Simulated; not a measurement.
# Mn2Sn2, PBE +U with spin-orbit coupling: a self-consistent calculation at fixed positions

Program: an electronic-structure code (development build), plane waves with its own PAW datasets. The cell is a known structure type with other elements put in, at an estimated volume. It was generated, and needn't be a real material.

## Input

Lengths are in Å, energies in eV and positions fractional. Keys for the starting density, mixing and convergence are left out.

```yaml
crystal:
  lattice:
    - [4.169159, 0.0, 0.0]
    - [-2.08458, 3.610601, 0.0]
    - [0.0, 0.0, 5.060702]
  atoms:
    - { symbol: Mn, position: [0.0, 0.0, 0.0], spin: 4.5, spin_axis: [0.0, 0.0, 1.0] }
    - { symbol: Mn, position: [0.0, 0.0, 0.5], spin: -4.5, spin_axis: [0.0, 0.0, 1.0] }
    - { symbol: Sn, position: [0.33333, 0.66667, 0.25] }
    - { symbol: Sn, position: [0.66666, 0.33333, 0.75] }
kpoints:
  mp_grid: { grid: [5, 5, 4], shift: [0.0, 0.0, 0.0] }
magnetization:
  noncollinear: true
  spin_orbit: true
scf:
  occupations: { method: gaussian, width: 0.0833 }
hamiltonian:
  pseudopotentials: { kind: paw_fr }
  xc: pbe
  hubbard:
    projectors: all-electron-ortho-atomic
    sites: [{ species: Mn, l: d, u_eff: 4.18 }]
basis:
  ecutwfc: 420
```

## Result

- Free energy: -19845.6773 eV per cell, -4961.4193 eV per atom (its zero depends on the PAW datasets)
- Energy extrapolated to zero smearing: -19845.6765 eV per cell
- Valence electrons: 58
- k-points at the start of the run: 15
- Spin: spinor wavefunctions
- Total spin moment of the cell: about (0.0, 0.0, 0.0) μB

Electrons near each atom are the smooth valence density's integral over a sphere (radii in Å: Mn 1.40, Sn 1.40). The spheres may overlap, only waves up to 11 Å⁻¹ are summed, and the values aren't ionic charges. The spin moments are the program's own, under a smooth weight round each atom that overlaps its neighbours', so an atom can show some of a neighbour's spin and they needn't add up to the total.

| Atom | Electrons | Spin moment (x, y, z), μB |
|---|---|---|
| Mn 1 | 14.48 | 0.00, 0.00, 3.68 |
| Mn 2 | 14.48 | 0.00, 0.00, -3.68 |
| Sn 3 | 12.46 | 0.00, 0.00, 0.00 |
| Sn 4 | 12.46 | 0.00, 0.00, 0.00 |

Eigenvalues of the Hubbard occupation matrices (spin and orbital together):

- Mn 1 3d: 0.05 0.05 0.18 0.19 0.24 0.94 0.94 0.96 0.98 0.99
- Mn 2 3d: 0.05 0.05 0.18 0.19 0.24 0.94 0.94 0.96 0.98 0.99

Long-wave Fourier components of the smooth valence density, as its integral over the cell times exp(-iG·r), in electrons:

| h k l | d, Å | Re | Im |
|---|---|---|---|
| 1 0 0 | 3.611 | 13.5 | 0.00 |
| 0 1 0 | 3.611 | 13.5 | 0.00 |
| 1 -1 0 | 3.611 | 13.5 | 0.00 |
| 0 1 1 | 2.939 | 13.9 | 0.00 |
| 0 1 -1 | 2.939 | -13.9 | 0.00 |
| 1 0 1 | 2.939 | -13.9 | 0.00 |
| 1 0 -1 | 2.939 | 13.9 | 0.00 |
| 1 -1 1 | 2.939 | 13.9 | 0.00 |
| 1 -1 -1 | 2.939 | -13.9 | 0.00 |
| 0 0 2 | 2.530 | 4.38 | 0.00 |
| 1 1 0 | 2.085 | 26.6 | 0.00 |
| 1 -2 0 | 2.085 | 26.6 | 0.00 |
| 2 -1 0 | 2.085 | 26.6 | 0.00 |
| 1 0 2 | 2.072 | 20.9 | 0.00 |

This state isn't known to be the ground state.
